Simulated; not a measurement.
# Cr2S2, HSE06: a self-consistent calculation at fixed positions

Program: an electronic-structure code (development build), plane waves with its own PAW datasets. The cell is a known structure type with other elements put in, at an estimated volume. It was generated, and needn't be a real material.

## Input

Lengths are in Å, energies in eV and positions fractional. Keys for the starting density, mixing and convergence are left out.

```yaml
crystal:
  lattice:
    - [1.83691109, 3.18162072, 0.0]
    - [-1.83691109, 3.18162072, 0.0]
    - [0.0, 0.0, 6.00960712]
  atoms:
    - { symbol: Cr, position: [0.33333, 0.33334, 0.0], spin: 3.0 }
    - { symbol: Cr, position: [0.66666, 0.66667, 0.5], spin: 3.0 }
    - { symbol: S, position: [0.33333, 0.33334, 0.385], spin: 0.0 }
    - { symbol: S, position: [0.66666, 0.66667, 0.885], spin: 0.0 }
kpoints:
  mp_grid: { grid: [6, 6, 3], shift: [0, 0, 0] }
magnetization:
  spin_polarized: true
scf:
  occupations: { method: methfessel_paxton, width: 0.0541 }
hamiltonian:
  pseudopotentials: { kind: paw }
  xc: hse06
basis:
  ecutwfc: 420
```

## Result

- Free energy: -8560.3673 eV per cell, -2140.0918 eV per atom (its zero depends on the PAW datasets)
- Energy extrapolated to zero smearing: -8560.3673 eV per cell
- Valence electrons: 40
- k-points at the start of the run: 14
- Spin: collinear
- Total spin moment of the cell: about 8.0 μB

Electrons near each atom are the smooth valence density's integral over a sphere (radii in Å: Cr 1.40, S 1.32). The spheres may overlap, only waves up to 11 Å⁻¹ are summed, and the values aren't ionic charges. The spin moments are the program's own, from other spheres that don't overlap.

| Atom | Electrons | Spin moment, μB |
|---|---|---|
| Cr 1 | 13.66 | 3.26 |
| Cr 2 | 13.66 | 3.26 |
| S 3 | 5.76 | -0.10 |
| S 4 | 5.76 | -0.10 |

Long-wave Fourier components of the smooth valence density, as the integral over the cell of the density times exp(-iG·r), in electrons:

| h k l | d, Å | Re | Im |
|---|---|---|---|
| 0 1 0 | 3.182 | -12.7 | 0.00 |
| 1 0 0 | 3.182 | -12.7 | 0.00 |
| 1 1 0 | 3.182 | -12.7 | 0.00 |
| 0 0 2 | 3.005 | 19.5 | 5.34 |
| 0 1 1 | 2.812 | -2.72 | -12.5 |
| 0 1 -1 | 2.812 | 2.72 | -12.5 |
| 1 0 1 | 2.812 | -2.72 | -12.5 |
| 1 0 -1 | 2.812 | 2.72 | -12.5 |
| 1 1 1 | 2.812 | 2.72 | 12.5 |
| 1 1 -1 | 2.812 | -2.72 | 12.5 |
| 0 1 2 | 2.185 | -7.52 | -1.16 |
| 0 1 -2 | 2.185 | -7.52 | 1.16 |
| 1 0 2 | 2.185 | -7.52 | -1.16 |
| 1 0 -2 | 2.185 | -7.52 | 1.16 |

This state isn't known to be the ground state. A hybrid can settle in a wrong state on a partly filled d or f shell, so these values are doubtful.
